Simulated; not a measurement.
# Te2Au2Rb2, PBE: a self-consistent calculation at fixed positions

Program: an electronic-structure code (development build), plane waves with its own PAW datasets. The cell is strained, with displaced atoms. It was generated, and needn't be a real material.

## Input

Lengths are in Å, energies in eV and positions fractional. Keys for the starting density, mixing and convergence are left out.

```yaml
crystal:
  lattice:
    - [5.757146, -0.003697, -0.022217]
    - [-0.003163, 4.911792, 0.05165]
    - [-0.026966, 0.073284, 6.895444]
  atoms:
    - { symbol: Te, position: [0.248645, 0.998155, 0.29853] }
    - { symbol: Te, position: [0.761213, 0.989326, 0.696683] }
    - { symbol: Au, position: [0.005853, 0.012052, 0.994684] }
    - { symbol: Au, position: [0.49842, 0.981531, 0.006626] }
    - { symbol: Rb, position: [0.237563, 0.499432, 0.711559] }
    - { symbol: Rb, position: [0.741378, 0.511431, 0.282996] }
kpoints:
  mp_grid: { grid: [3, 4, 3], shift: [0.0, 0.5, 0.0] }
magnetization:
  spin_polarized: false
scf:
  occupations: { method: gaussian, width: 0.0577 }
  lower_state_search: "off"
hamiltonian:
  pseudopotentials: { kind: paw }
  xc: pbe
basis:
  ecutwfc: 420
```

## Result

- Free energy: -46796.6500 eV per cell, -7799.4417 eV per atom (its zero depends on the PAW datasets)
- Energy extrapolated to zero smearing: -46796.6500 eV per cell
- Valence electrons: 88
- k-points at the start of the run: 18
- Spin: not polarised

Electrons near each atom are the smooth valence density's integral over a sphere (radii in Å: Te 1.40, Au 1.40, Rb 1.40). The spheres may overlap, only waves up to 11 Å⁻¹ are summed, and the values aren't ionic charges.

| Atom | Electrons |
|---|---|
| Te 1 | 14.33 |
| Te 2 | 14.28 |
| Au 3 | 18.05 |
| Au 4 | 17.99 |
| Rb 5 | 7.47 |
| Rb 6 | 7.47 |

Long-wave Fourier components of the smooth valence density, as the integral over the cell of the density times exp(-iG·r), in electrons:

| h k l | d, Å | Re | Im |
|---|---|---|---|
| 0 0 1 | 6.894 | 22.1 | -0.33 |
| 1 0 0 | 5.757 | 1.23 | -0.79 |
| 0 1 0 | 4.911 | 44.0 | 2.08 |
| 1 0 -1 | 4.436 | 11.3 | -3.48 |
| 1 0 1 | 4.402 | -12.0 | 1.77 |
| 0 1 1 | 4.040 | 23.7 | -0.01 |
| 0 1 -1 | 3.961 | 23.6 | 0.43 |
| 1 -1 0 | 3.738 | 1.81 | 1.90 |
| 1 1 0 | 3.734 | -0.24 | -3.27 |
| 0 0 2 | 3.447 | 0.25 | -1.04 |
| 1 -1 -1 | 3.316 | 27.8 | 0.05 |
| 1 1 1 | 3.299 | -28.2 | -2.98 |
| 1 1 -1 | 3.268 | 28.1 | -3.95 |
| 1 -1 1 | 3.258 | -28.2 | 2.80 |

This state isn't known to be the ground state.
